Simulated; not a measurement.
# Ti4Zr6Ga6, PBE: a self-consistent calculation at fixed positions

Program: an electronic-structure code (development build), plane waves with its own PAW datasets. The cell is strained, with displaced atoms. It was generated, and needn't be a real material.

## Input

Lengths are in Å, energies in eV and positions fractional. Keys for the starting density, mixing and convergence are left out.

```yaml
crystal:
  lattice:
    - [8.044946, -0.152802, 0.021809]
    - [-4.154803, 7.025849, -0.098835]
    - [0.015168, -0.070616, 5.569004]
  atoms:
    - { symbol: Ti, position: [0.310745, 0.631565, 0.049297] }
    - { symbol: Ti, position: [0.667151, 0.288255, 0.496518] }
    - { symbol: Ti, position: [0.648709, 0.296189, 0.974531] }
    - { symbol: Ti, position: [0.338985, 0.687481, 0.477404] }
    - { symbol: Zr, position: [0.183963, 0.017489, 0.274527] }
    - { symbol: Zr, position: [0.26394, 0.267418, 0.773877] }
    - { symbol: Zr, position: [0.97205, 0.24197, 0.260003] }
    - { symbol: Zr, position: [0.81871, 0.995403, 0.700318] }
    - { symbol: Zr, position: [0.72289, 0.769101, 0.223189] }
    - { symbol: Zr, position: [0.983703, 0.755418, 0.729106] }
    - { symbol: Ga, position: [0.612398, 0.02036, 0.212159] }
    - { symbol: Ga, position: [0.59297, 0.581685, 0.770617] }
    - { symbol: Ga, position: [0.98957, 0.645571, 0.241692] }
    - { symbol: Ga, position: [0.408066, 0.007658, 0.733276] }
    - { symbol: Ga, position: [0.366184, 0.353111, 0.23331] }
    - { symbol: Ga, position: [0.991729, 0.376916, 0.719858] }
kpoints:
  mp_grid: { grid: [3, 3, 3], shift: [0.0, 0.5, 0.0] }
magnetization:
  spin_polarized: false
scf:
  occupations: { method: fermi_dirac }
  lower_state_search: "off"
hamiltonian:
  pseudopotentials: { kind: paw }
  xc: pbe
basis:
  ecutwfc: 420
```

## Result

- Free energy: -57803.0004 eV per cell, -3612.6875 eV per atom (its zero depends on the PAW datasets)
- Energy extrapolated to zero smearing: -57802.7236 eV per cell
- Valence electrons: 198
- k-points at the start of the run: 14
- Spin: not polarised

Electrons near each atom are the smooth valence density's integral over a sphere (radii in Å: Ti 1.40, Zr 1.40, Ga 1.40). The spheres may overlap, only waves up to 11 Å⁻¹ are summed, and the values aren't ionic charges.

| Atom | Electrons |
|---|---|
| Ti 1 | 10.83 |
| Ti 2 | 10.97 |
| Ti 3 | 10.90 |
| Ti 4 | 10.78 |
| Zr 5 | 10.13 |
| Zr 6 | 10.11 |
| Zr 7 | 10.15 |
| Zr 8 | 10.05 |
| Zr 9 | 10.06 |
| Zr 10 | 9.97 |
| Ga 11 | 12.46 |
| Ga 12 | 12.31 |
| Ga 13 | 12.22 |
| Ga 14 | 12.23 |
| Ga 15 | 12.45 |
| Ga 16 | 12.30 |

Long-wave Fourier components of the smooth valence density, as its integral over the cell times exp(-iG·r), in electrons:

| h k l | d, Å | Re | Im |
|---|---|---|---|
| 1 -1 0 | 7.076 | -6.52 | 1.65 |
| 0 1 0 | 6.944 | -5.15 | -8.47 |
| 1 0 0 | 6.847 | -8.42 | 1.88 |
| 0 0 1 | 5.568 | -1.13 | -3.55 |
| 1 -1 1 | 4.412 | 11.1 | 0.71 |
| 0 1 -1 | 4.398 | -10.7 | 3.14 |
| 1 -1 -1 | 4.340 | 0.93 | -1.88 |
| 1 0 -1 | 4.338 | -3.53 | 1.11 |
| 1 0 1 | 4.302 | -10.8 | -1.52 |
| 0 1 1 | 4.291 | -1.63 | -4.50 |
| 1 -2 0 | 4.079 | -7.36 | -7.47 |
| 2 -1 0 | 4.020 | -1.51 | -6.37 |
| 1 1 0 | 3.948 | -2.25 | 11.8 |
| 2 -2 0 | 3.538 | 6.02 | -1.37 |

This state isn't known to be the ground state.
